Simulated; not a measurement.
# Ni2O4Ag4, r2SCAN: a self-consistent calculation at fixed positions

Program: an electronic-structure code (development build), plane waves with its own PAW datasets. The cell matches entry 1509682 of the Crystallography Open Database, at 0.972 times its volume per atom.

## Input

Lengths are in Å, energies in eV and positions fractional. Keys for the starting density, mixing and convergence are left out.

```yaml
crystal:
  lattice:
    - [5.00172433, 0.0, 0.0]
    - [0.0, 2.88772109, 0.0]
    - [1.66724805, 0.0, -7.95567211]
  atoms:
    - { symbol: Ni, position: [0.0, 0.0, 0.0] }
    - { symbol: Ni, position: [0.5, 0.5, 0.0] }
    - { symbol: O, position: [0.3894, 0.0, 0.8733] }
    - { symbol: O, position: [0.8894, 0.5, 0.8733] }
    - { symbol: O, position: [0.1106, 0.5, 0.1267] }
    - { symbol: O, position: [0.6106, 0.0, 0.1267] }
    - { symbol: Ag, position: [0.2911, 0.5, 0.64113] }
    - { symbol: Ag, position: [0.7911, 0.0, 0.64113] }
    - { symbol: Ag, position: [0.2089, 0.0, 0.35887] }
    - { symbol: Ag, position: [0.7089, 0.5, 0.35887] }
kpoints:
  mp_grid: { grid: [4, 6, 3], shift: [0.5, 0.5, 0.5] }
magnetization:
  spin_polarized: true
scf:
  occupations: { method: fermi_dirac, width: 0.0115 }
hamiltonian:
  pseudopotentials: { kind: paw }
  xc: r2scan
basis:
  ecutwfc: 500
```

## Result

- Free energy: -44376.2529 eV per cell, -4437.6253 eV per atom (its zero depends on the PAW datasets)
- Energy extrapolated to zero smearing: -44376.2523 eV per cell
- Valence electrons: 136
- k-points at the start of the run: 18
- Spin: collinear
- Total spin moment of the cell: about 2.0 μB

Electrons near each atom are the smooth valence density's integral over a sphere (radii in Å: Ni 1.38, O 0.95, Ag 1.40). The spheres may overlap, only waves up to 11 Å⁻¹ are summed, and the values aren't ionic charges. The spin moments are the program's own, from other spheres that don't overlap.

| Atom | Electrons | Spin moment, μB |
|---|---|---|
| Ni 1 | 18.46 | 0.95 |
| Ni 2 | 18.46 | 0.95 |
| O 3 | 5.69 | -0.01 |
| O 4 | 5.69 | -0.01 |
| O 5 | 5.69 | -0.01 |
| O 6 | 5.69 | -0.01 |
| Ag 7 | 18.09 | 0.00 |
| Ag 8 | 18.09 | 0.00 |
| Ag 9 | 18.09 | 0.00 |
| Ag 10 | 18.09 | 0.00 |

Long-wave Fourier components of the smooth valence density, as the integral over the cell of the density times exp(-iG·r), in electrons:

| h k l | d, Å | Re | Im |
|---|---|---|---|
| 0 0 1 | 7.956 | 5.37 | 0.00 |
| 0 0 2 | 3.978 | 17.9 | 0.00 |
| 0 0 3 | 2.652 | 53.8 | 0.00 |
| 2 0 1 | 2.487 | 22.7 | 0.00 |
| 1 1 0 | 2.487 | 23.6 | 0.00 |
| 1 -1 0 | 2.487 | 23.6 | 0.00 |
| 2 0 0 | 2.448 | -10.1 | 0.00 |
| 1 1 1 | 2.448 | -15.8 | 0.00 |
| 1 -1 1 | 2.448 | -15.8 | 0.00 |
| 2 0 2 | 2.307 | 35.4 | 0.00 |
| 1 1 -1 | 2.307 | 32.4 | 0.00 |
| 1 -1 -1 | 2.307 | 32.4 | 0.00 |
| 2 0 -1 | 2.215 | 69.6 | 0.00 |
| 1 1 2 | 2.215 | 66.0 | 0.00 |

This state isn't known to be the ground state.
